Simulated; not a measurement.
# Cd2Cr2O8, PBEsol with spin-orbit coupling: a self-consistent calculation at fixed positions

Program: an electronic-structure code (development build), plane waves with its own PAW datasets. The cell matches entry 1008084 of the Crystallography Open Database, at 1.008 times its volume per atom.

## Input

Lengths are in Å, energies in eV and positions fractional. Keys for the starting density, mixing and convergence are left out.

```yaml
crystal:
  lattice:
    - [2.847046, 4.373861, 0.0]
    - [2.847046, -4.373861, 0.0]
    - [0.0, 0.0, -6.945629]
  atoms:
    - { symbol: Cd, position: [0.0, 0.0, 0.0] }
    - { symbol: Cd, position: [0.0, 0.0, 0.5] }
    - { symbol: Cr, position: [0.355, 0.645, 0.75] }
    - { symbol: Cr, position: [0.645, 0.355, 0.25] }
    - { symbol: O, position: [0.24, 0.76, 0.97] }
    - { symbol: O, position: [0.76, 0.24, 0.47] }
    - { symbol: O, position: [0.76, 0.24, 0.03] }
    - { symbol: O, position: [0.24, 0.76, 0.53] }
    - { symbol: O, position: [0.24, 0.28, 0.75] }
    - { symbol: O, position: [0.76, 0.72, 0.25] }
    - { symbol: O, position: [0.28, 0.24, 0.25] }
    - { symbol: O, position: [0.72, 0.76, 0.75] }
kpoints:
  mp_grid: { grid: [4, 4, 3], shift: [0.5, 0.5, 0.0] }
magnetization:
  noncollinear: true
  spin_orbit: true
scf:
  occupations: { method: fermi_dirac }
hamiltonian:
  pseudopotentials: { kind: paw_fr }
  xc: pbesol
basis:
  ecutwfc: 420
```

## Result

- Free energy: -27554.3614 eV per cell, -2296.1968 eV per atom (its zero depends on the PAW datasets)
- Energy extrapolated to zero smearing: -27554.3602 eV per cell
- Valence electrons: 116
- k-points at the start of the run: 12
- Spin: spinor wavefunctions, with every site's spin moment under 0.01 μB

Electrons near each atom are the smooth valence density's integral over a sphere (radii in Å: Cd 1.40, Cr 1.40, O 0.95). The spheres may overlap, only waves up to 11 Å⁻¹ are summed, and the values aren't ionic charges.

| Atom | Electrons |
|---|---|
| Cd 1 | 18.83 |
| Cd 2 | 18.83 |
| Cr 3 | 14.90 |
| Cr 4 | 14.90 |
| O 5 | 5.51 |
| O 6 | 5.51 |
| O 7 | 5.51 |
| O 8 | 5.51 |
| O 9 | 5.59 |
| O 10 | 5.59 |
| O 11 | 5.59 |
| O 12 | 5.59 |

Long-wave Fourier components of the smooth valence density, as its integral over the cell times exp(-iG·r), in electrons:

| h k l | d, Å | Re | Im |
|---|---|---|---|
| 0 1 0 | 4.772 | 19.3 | 0.00 |
| 1 0 0 | 4.772 | 19.3 | 0.00 |
| 1 -1 0 | 4.374 | 26.2 | 0.00 |
| 0 1 1 | 3.933 | -20.6 | 0.00 |
| 0 1 -1 | 3.933 | 20.6 | 0.00 |
| 1 0 1 | 3.933 | 20.6 | 0.00 |
| 1 0 -1 | 3.933 | -20.6 | 0.00 |
| 1 -1 1 | 3.701 | -24.3 | 0.00 |
| 1 -1 -1 | 3.701 | 24.3 | 0.00 |
| 0 0 2 | 3.473 | 7.93 | 0.00 |
| 1 1 0 | 2.847 | 43.6 | 0.00 |
| 0 1 2 | 2.808 | 38.5 | 0.00 |
| 0 1 -2 | 2.808 | 38.5 | 0.00 |
| 1 0 2 | 2.808 | 38.5 | 0.00 |

This state isn't known to be the ground state.
